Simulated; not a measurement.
# GeNb3, r2SCAN with spin-orbit coupling: a self-consistent calculation at fixed positions

Program: an electronic-structure code (development build), plane waves with its own PAW datasets. The cell is a known structure type with other elements put in, then strained and with its atoms displaced. It was generated, and needn't be a real material.

## Input

Lengths are in Å, energies in eV and positions fractional. Keys for the starting density, mixing and convergence are left out.

```yaml
crystal:
  lattice:
    - [4.215917, 0.005262, 0.023965]
    - [0.005262, 4.231312, -0.002907]
    - [0.023965, -0.002907, 4.225602]
  atoms:
    - { symbol: Ge, position: [0.996369, 0.016028, 0.000607] }
    - { symbol: Nb, position: [0.99009, 0.466098, 0.525553], spin: 1, spin_axis: [0.00567, -0.00069, 0.99998] }
    - { symbol: Nb, position: [0.499836, 0.987851, 0.473053], spin: 1, spin_axis: [0.00567, -0.00069, 0.99998] }
    - { symbol: Nb, position: [0.506854, 0.518173, 0.035591], spin: 1, spin_axis: [0.00567, -0.00069, 0.99998] }
kpoints:
  mp_grid: { grid: [4, 4, 4], shift: [0.0, 0.0, 0.0] }
magnetization:
  noncollinear: true
  spin_orbit: true
scf:
  occupations: { method: fermi_dirac }
hamiltonian:
  pseudopotentials: { kind: paw_fr }
  xc: r2scan
basis:
  ecutwfc: 500
```

## Result

- Free energy: -17975.1832 eV per cell, -4493.7958 eV per atom (its zero depends on the PAW datasets)
- Energy extrapolated to zero smearing: -17975.1097 eV per cell
- Valence electrons: 53
- k-points at the start of the run: 64
- Spin: spinor wavefunctions, with every site's spin moment under 0.01 μB

Electrons near each atom are the smooth valence density's integral over a sphere (radii in Å: Ge 1.40, Nb 1.40). The spheres may overlap, only waves up to 11 Å⁻¹ are summed, and the values aren't ionic charges.

| Atom | Electrons |
|---|---|
| Ge 1 | 13.14 |
| Nb 2 | 11.29 |
| Nb 3 | 11.31 |
| Nb 4 | 11.31 |

Long-wave Fourier components of the smooth valence density, as the integral over the cell of the density times exp(-iG·r), in electrons:

| h k l | d, Å | Re | Im |
|---|---|---|---|
| 0 1 0 | 4.231 | 2.37 | -1.35 |
| 0 0 1 | 4.225 | 2.21 | -2.20 |
| 1 0 0 | 4.216 | 2.16 | 1.24 |
| 1 0 1 | 3.002 | 3.17 | 3.85 |
| 0 1 -1 | 2.992 | 2.54 | 1.48 |
| 1 1 0 | 2.990 | 3.17 | -4.23 |
| 0 1 1 | 2.988 | 3.55 | -0.04 |
| 1 -1 0 | 2.983 | 3.02 | 3.22 |
| 1 0 -1 | 2.968 | 3.19 | -3.61 |
| 1 1 1 | 2.449 | 23.4 | -0.75 |
| 1 -1 1 | 2.447 | 23.6 | -0.88 |
| 1 1 -1 | 2.433 | 23.3 | 1.39 |
| 1 -1 -1 | 2.426 | 23.3 | 1.35 |
| 0 2 0 | 2.116 | 19.1 | -0.17 |

This state isn't known to be the ground state.
